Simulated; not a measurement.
# Ga4Ba, PBE: a self-consistent calculation at fixed positions

Program: an electronic-structure code (development build), plane waves with its own PAW datasets. The cell is strained, with displaced atoms. It was generated, and needn't be a real material.

## Input

Lengths are in Å, energies in eV and positions fractional. Keys for the starting density, mixing and convergence are left out.

```yaml
crystal:
  lattice:
    - [0.035884, 4.501482, -0.019673]
    - [4.53916, 0.035884, -0.013354]
    - [2.30335, 2.292001, -5.442252]
  atoms:
    - { symbol: Ga, position: [0.706374, 0.296874, 0.548248] }
    - { symbol: Ga, position: [0.275891, 0.734829, 0.463815] }
    - { symbol: Ga, position: [0.342653, 0.423287, 0.227061] }
    - { symbol: Ga, position: [0.644688, 0.681237, 0.752979] }
    - { symbol: Ba, position: [0.980554, 0.964432, 0.99231] }
kpoints:
  mp_grid: { grid: [4, 4, 4], shift: [0.5, 0.5, 0.5] }
magnetization:
  spin_polarized: false
scf:
  occupations: { method: fermi_dirac }
  lower_state_search: "off"
hamiltonian:
  pseudopotentials: { kind: paw }
  xc: pbe
basis:
  ecutwfc: 420
```

## Result

- Free energy: -21083.0639 eV per cell, -4216.6128 eV per atom (its zero depends on the PAW datasets)
- Energy extrapolated to zero smearing: -21083.0452 eV per cell
- Valence electrons: 62
- k-points at the start of the run: 32
- Spin: not polarised

Electrons near each atom are the smooth valence density's integral over a sphere (radii in Å: Ga 1.40, Ba 1.40). The spheres may overlap, only waves up to 11 Å⁻¹ are summed, and the values aren't ionic charges.

| Atom | Electrons |
|---|---|
| Ga 1 | 12.03 |
| Ga 2 | 12.03 |
| Ga 3 | 12.08 |
| Ga 4 | 12.14 |
| Ba 5 | 7.45 |

Long-wave Fourier components of the smooth valence density, as the integral over the cell of the density times exp(-iG·r), in electrons:

| h k l | d, Å | Re | Im |
|---|---|---|---|
| 0 0 1 | 5.426 | -13.3 | 1.27 |
| 0 1 1 | 4.196 | -1.33 | 4.56 |
| 0 1 0 | 4.179 | -12.5 | 6.34 |
| 1 0 1 | 4.170 | -13.7 | -0.94 |
| 1 0 0 | 4.145 | -11.5 | -0.08 |
| 1 1 1 | 3.221 | 2.93 | -1.12 |
| 1 -1 0 | 3.171 | 4.01 | 3.65 |
| 0 1 2 | 2.837 | 1.15 | 0.97 |
| 1 0 2 | 2.831 | 16.0 | 1.81 |
| 0 1 -1 | 2.821 | 12.5 | -3.86 |
| 1 0 -1 | 2.808 | 24.4 | 0.68 |
| 1 1 2 | 2.783 | 23.7 | -1.55 |
| 1 1 0 | 2.758 | 16.9 | 1.10 |
| 1 -1 1 | 2.740 | 23.2 | 3.46 |

This state isn't known to be the ground state.
